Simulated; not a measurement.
# Sr2InTaO6, a composed functional: a self-consistent calculation at fixed positions

Program: an electronic-structure code (development build), plane waves with its own PAW datasets. The cell is strained, with displaced atoms. It was generated, and needn't be a real material.

## Input

Lengths are in Å, energies in eV and positions fractional. Keys for the starting density, mixing and convergence are left out.

```yaml
crystal:
  lattice:
    - [-0.062483, 3.975027, 4.189485]
    - [4.149459, 0.018978, 4.108024]
    - [4.286759, 4.030867, -0.118323]
  atoms:
    - { symbol: Sr, position: [0.250626, 0.221734, 0.268599] }
    - { symbol: Sr, position: [0.743031, 0.747262, 0.746337] }
    - { symbol: In, position: [0.992523, 0.00108, 0.005538] }
    - { symbol: Ta, position: [0.506299, 0.497462, 0.516112] }
    - { symbol: O, position: [0.743136, 0.254078, 0.243561] }
    - { symbol: O, position: [0.266015, 0.740139, 0.252136] }
    - { symbol: O, position: [0.255287, 0.738855, 0.738073] }
    - { symbol: O, position: [0.744918, 0.237599, 0.752496] }
    - { symbol: O, position: [0.255058, 0.247988, 0.739468] }
    - { symbol: O, position: [0.731307, 0.754823, 0.258675] }
kpoints:
  mp_grid: { grid: [2, 3, 2], shift: [0, 0, 0] }
magnetization:
  spin_polarized: false
scf:
  occupations: { method: fermi_dirac }
hamiltonian:
  pseudopotentials: { kind: paw }
  xc:
    exchange: hjs_pbesol
    correlation: pbesol
    exx: { coeff: 0.319, omega: 0.221 }
basis:
  ecutwfc: 420
```

## Result

The hybrid ran on the mesh above. Its free energy and density were then corrected to a 4×4×4 mesh, by adding the change that a PBEsol run showed between the two meshes.

- Free energy: -25822.3938 eV per cell, -2582.2394 eV per atom (its zero depends on the PAW datasets)
- Valence electrons: 82
- k-points at the start of the run: 8
- Spin: not polarised

Electrons near each atom are the smooth valence density's integral over a sphere (radii in Å: Sr 1.40, In 1.40, Ta 1.40, O 0.95). The spheres may overlap, only waves up to 11 Å⁻¹ are summed, and the values aren't ionic charges.

| Atom | Electrons |
|---|---|
| Sr 1 | 7.93 |
| Sr 2 | 7.93 |
| In 3 | 11.86 |
| Ta 4 | 11.60 |
| O 5 | 5.70 |
| O 6 | 5.75 |
| O 7 | 5.74 |
| O 8 | 5.83 |
| O 9 | 5.71 |
| O 10 | 5.73 |

Long-wave Fourier components of the smooth valence density, as the integral over the cell of the density times exp(-iG·r), in electrons:

| h k l | d, Å | Re | Im |
|---|---|---|---|
| 0 0 1 | 4.903 | -1.11 | 0.53 |
| 1 0 0 | 4.814 | -1.63 | 0.77 |
| 1 1 1 | 4.728 | -0.02 | 1.03 |
| 0 1 0 | 4.699 | 1.64 | -0.13 |
| 0 1 1 | 4.245 | 16.0 | -2.09 |
| 1 1 0 | 4.204 | 16.0 | -1.03 |
| 1 0 1 | 3.993 | 15.7 | 0.97 |
| 1 0 -1 | 3.060 | 14.2 | 1.64 |
| 1 1 2 | 2.935 | 13.4 | -2.36 |
| 1 2 1 | 2.919 | 13.2 | 0.37 |
| 0 1 -1 | 2.907 | 13.1 | 1.25 |
| 2 1 1 | 2.883 | 13.2 | 0.34 |
| 1 -1 0 | 2.883 | 13.1 | 0.92 |
| 0 1 2 | 2.592 | 1.30 | 0.63 |

This state isn't known to be the ground state.
